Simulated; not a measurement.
# Yb2N4H8, PBE: a self-consistent calculation at fixed positions

Program: an electronic-structure code (development build), plane waves with its own PAW datasets. The cell matches entry 4347867 of the Crystallography Open Database, at 0.989 times its volume per atom.

## Input

Lengths are in Å, energies in eV and positions fractional. Keys for the starting density, mixing and convergence are left out.

```yaml
crystal:
  lattice:
    - [0.0, 5.177286, 0.0]
    - [5.177286, 0.0, 0.0]
    - [2.588643, 2.588643, -5.187718]
  atoms:
    - { symbol: Yb, position: [0.0, 0.0, 0.0] }
    - { symbol: Yb, position: [0.75, 0.25, 0.5] }
    - { symbol: "N", position: [0.2481, 0.2481, 0.5038] }
    - { symbol: "N", position: [0.9981, 0.4981, 0.0038] }
    - { symbol: "N", position: [0.5019, 0.0019, 0.9962] }
    - { symbol: "N", position: [0.7519, 0.7519, 0.4962] }
    - { symbol: H, position: [0.3079, 0.46489, 0.3842] }
    - { symbol: H, position: [0.21489, 0.5579, 0.8842] }
    - { symbol: H, position: [0.3079, 0.15091, 0.3842] }
    - { symbol: H, position: [0.90091, 0.5579, 0.8842] }
    - { symbol: H, position: [0.4421, 0.09909, 0.1158] }
    - { symbol: H, position: [0.53511, 0.6921, 0.6158] }
    - { symbol: H, position: [0.4421, 0.78511, 0.1158] }
    - { symbol: H, position: [0.84909, 0.6921, 0.6158] }
kpoints:
  mp_grid: { grid: [4, 4, 4], shift: [0.0, 0.0, 0.5] }
magnetization:
  spin_polarized: false
scf:
  occupations: { method: fermi_dirac }
  lower_state_search: "off"
hamiltonian:
  pseudopotentials: { kind: paw }
  xc: pbe
basis:
  ecutwfc: 420
```

## Result

- Free energy: -29260.4881 eV per cell, -2090.0349 eV per atom (its zero depends on the PAW datasets)
- Energy extrapolated to zero smearing: -29260.4214 eV per cell
- Valence electrons: 76
- k-points at the start of the run: 11
- Spin: not polarised

Electrons near each atom are the smooth valence density's integral over a sphere (radii in Å: Yb 1.40, N 1.02, H 0.66). The spheres may overlap, only waves up to 11 Å⁻¹ are summed, and the values aren't ionic charges.

| Atom | Electrons |
|---|---|
| Yb 1 | 22.05 |
| Yb 2 | 22.05 |
| N 3 | 5.25 |
| N 4 | 5.25 |
| N 5 | 5.25 |
| N 6 | 5.25 |
| H 7 | 0.97 |
| H 8 | 0.97 |
| H 9 | 0.97 |
| H 10 | 0.97 |
| H 11 | 0.97 |
| H 12 | 0.97 |
| H 13 | 0.97 |
| H 14 | 0.97 |

Long-wave Fourier components of the smooth valence density, as its integral over the cell times exp(-iG·r), in electrons:

| h k l | d, Å | Re | Im |
|---|---|---|---|
| 0 1 0 | 4.633 | 18.7 | -18.7 |
| 1 0 0 | 4.633 | 18.7 | 18.7 |
| 0 1 1 | 4.633 | 18.7 | 18.7 |
| 1 0 1 | 4.633 | 18.7 | -18.7 |
| 1 1 0 | 2.991 | 17.0 | 0.00 |
| 1 1 2 | 2.991 | 17.0 | 0.00 |
| 1 -1 1 | 2.991 | 17.0 | 0.00 |
| 1 -1 -1 | 2.991 | 17.0 | 0.00 |
| 0 1 2 | 2.876 | 17.2 | -17.2 |
| 0 1 -1 | 2.876 | 17.2 | 17.2 |
| 1 0 2 | 2.876 | 17.2 | 17.2 |
| 1 0 -1 | 2.876 | 17.2 | -17.2 |
| 0 0 2 | 2.594 | 43.0 | 0.00 |
| 0 2 1 | 2.589 | 43.6 | 0.00 |

This state isn't known to be the ground state.
